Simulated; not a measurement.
# Bi4S4Br4, PBE: a self-consistent calculation at fixed positions

Program: an electronic-structure code (development build), plane waves with its own PAW datasets. The cell is strained, with displaced atoms. It was generated, and needn't be a real material.

## Input

Lengths are in Å, energies in eV and positions fractional. Keys for the starting density, mixing and convergence are left out.

```yaml
crystal:
  lattice:
    - [8.210118, -0.083229, 0.054495]
    - [-0.100664, 9.987552, -0.040587]
    - [0.027247, -0.016779, 4.09591]
  atoms:
    - { symbol: Bi, position: [0.130366, 0.128826, 0.251625] }
    - { symbol: Bi, position: [0.860208, 0.867829, 0.742022] }
    - { symbol: Bi, position: [0.636497, 0.365408, 0.272167] }
    - { symbol: Bi, position: [0.365499, 0.637297, 0.73865] }
    - { symbol: S, position: [0.79774, 0.040209, 0.249793] }
    - { symbol: S, position: [0.205945, 0.960284, 0.741409] }
    - { symbol: S, position: [0.298896, 0.460514, 0.255203] }
    - { symbol: S, position: [0.705857, 0.535883, 0.752953] }
    - { symbol: Br, position: [0.477212, 0.819573, 0.246637] }
    - { symbol: Br, position: [0.516856, 0.182678, 0.741001] }
    - { symbol: Br, position: [0.979844, 0.678878, 0.253057] }
    - { symbol: Br, position: [0.016298, 0.314651, 0.746619] }
kpoints:
  mp_grid: { grid: [3, 2, 5], shift: [0.0, 0.5, 0.0] }
magnetization:
  spin_polarized: false
scf:
  occupations: { method: fermi_dirac }
  lower_state_search: "off"
hamiltonian:
  pseudopotentials: { kind: paw }
  xc: pbe
basis:
  ecutwfc: 420
```

## Result

- Free energy: -64331.9876 eV per cell, -5360.9990 eV per atom (its zero depends on the PAW datasets)
- Energy extrapolated to zero smearing: -64331.9872 eV per cell
- Valence electrons: 112
- k-points at the start of the run: 15
- Spin: not polarised

Electrons near each atom are the smooth valence density's integral over a sphere (radii in Å: Bi 1.40, S 1.32, Br 1.40). The spheres may overlap, only waves up to 11 Å⁻¹ are summed, and the values aren't ionic charges.

| Atom | Electrons |
|---|---|
| Bi 1 | 12.60 |
| Bi 2 | 12.57 |
| Bi 3 | 12.60 |
| Bi 4 | 12.58 |
| S 5 | 5.20 |
| S 6 | 5.18 |
| S 7 | 5.18 |
| S 8 | 5.20 |
| Br 9 | 6.07 |
| Br 10 | 6.07 |
| Br 11 | 6.04 |
| Br 12 | 6.06 |

Long-wave Fourier components of the smooth valence density, as its integral over the cell times exp(-iG·r), in electrons:

| h k l | d, Å | Re | Im |
|---|---|---|---|
| 0 1 0 | 9.986 | 0.68 | 0.05 |
| 1 0 0 | 8.208 | 0.03 | 0.56 |
| 1 -1 0 | 6.405 | 17.6 | 0.18 |
| 1 1 0 | 6.279 | 18.9 | -0.76 |
| 0 2 0 | 4.993 | -2.21 | -0.01 |
| 1 -2 0 | 4.304 | 23.0 | 0.88 |
| 1 2 0 | 4.228 | -21.2 | -0.83 |
| 2 0 0 | 4.104 | -1.14 | 0.73 |
| 0 0 1 | 4.096 | -3.33 | 0.06 |
| 2 -1 0 | 3.823 | 30.1 | 0.69 |
| 0 1 -1 | 3.800 | 17.9 | 0.49 |
| 0 1 1 | 3.779 | -16.2 | 0.47 |
| 2 1 0 | 3.769 | -29.7 | -1.01 |
| 1 0 1 | 3.684 | 0.76 | -0.99 |

This state isn't known to be the ground state.
